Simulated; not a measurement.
# Mo2S4, LDA with spin-orbit coupling: a self-consistent calculation at fixed positions

Program: an electronic-structure code (development build), plane waves with its own PAW datasets. The cell matches entry 1011286 of the Crystallography Open Database, at 1.042 times its volume per atom.

## Input

Lengths are in Å, energies in eV and positions fractional. Keys for the starting density, mixing and convergence are left out.

```yaml
crystal:
  lattice:
    - [3.182843, 0.0, 0.0]
    - [-1.591422, 2.756423, 0.0]
    - [0.0, 0.0, 12.700963]
  atoms:
    - { symbol: Mo, position: [0.3333, 0.6667, 0.25], spin: 2, spin_axis: [1.0, 0.0, 0.0] }
    - { symbol: Mo, position: [0.6666, 0.3333, 0.75], spin: 2, spin_axis: [-0.5, 0.86602, 0.0] }
    - { symbol: S, position: [0.3333, 0.6667, 0.625] }
    - { symbol: S, position: [0.6666, 0.3333, 0.125] }
    - { symbol: S, position: [0.3333, 0.6667, 0.875] }
    - { symbol: S, position: [0.6667, 0.3334, 0.375] }
kpoints:
  mp_grid: { grid: [6, 6, 2], shift: [0.0, 0.0, 0.5] }
magnetization:
  noncollinear: true
  spin_orbit: true
scf:
  occupations: { method: fermi_dirac, width: 0.0279 }
hamiltonian:
  pseudopotentials: { kind: paw_fr }
  xc: lda
total_charge: 1
basis:
  ecutwfc: 420
```

## Result

- Free energy: -13180.9988 eV per cell, -2196.8331 eV per atom (its zero depends on the PAW datasets)
- Energy extrapolated to zero smearing: -13180.9937 eV per cell
- Valence electrons: 51
- k-points at the start of the run: 72
- Spin: spinor wavefunctions, with every site's spin moment under 0.01 μB

Electrons near each atom are the smooth valence density's integral over a sphere (radii in Å: Mo 1.40, S 1.32). The spheres may overlap, only waves up to 11 Å⁻¹ are summed, and the values aren't ionic charges.

| Atom | Electrons |
|---|---|
| Mo 1 | 12.74 |
| Mo 2 | 12.74 |
| S 3 | 5.29 |
| S 4 | 5.29 |
| S 5 | 5.29 |
| S 6 | 5.29 |

Long-wave Fourier components of the smooth valence density, as its integral over the cell times exp(-iG·r), in electrons:

| h k l | d, Å | Re | Im |
|---|---|---|---|
| 0 0 2 | 6.351 | -23.9 | 0.00 |
| 0 0 4 | 3.175 | 5.07 | 0.00 |
| 1 -1 0 | 2.756 | -11.4 | 0.00 |
| 0 1 0 | 2.756 | -11.4 | 0.00 |
| 1 0 0 | 2.756 | -11.4 | 0.00 |
| 1 -1 1 | 2.694 | 6.58 | 0.00 |
| 1 -1 -1 | 2.694 | -6.58 | 0.00 |
| 0 1 1 | 2.694 | 6.58 | 0.00 |
| 0 1 -1 | 2.694 | -6.58 | 0.00 |
| 1 0 1 | 2.694 | -6.58 | 0.00 |
| 1 0 -1 | 2.694 | 6.58 | 0.00 |
| 1 -1 2 | 2.529 | 6.28 | 0.00 |
| 1 -1 -2 | 2.529 | 6.28 | 0.00 |
| 0 1 2 | 2.529 | 6.28 | 0.00 |

This state isn't known to be the ground state.
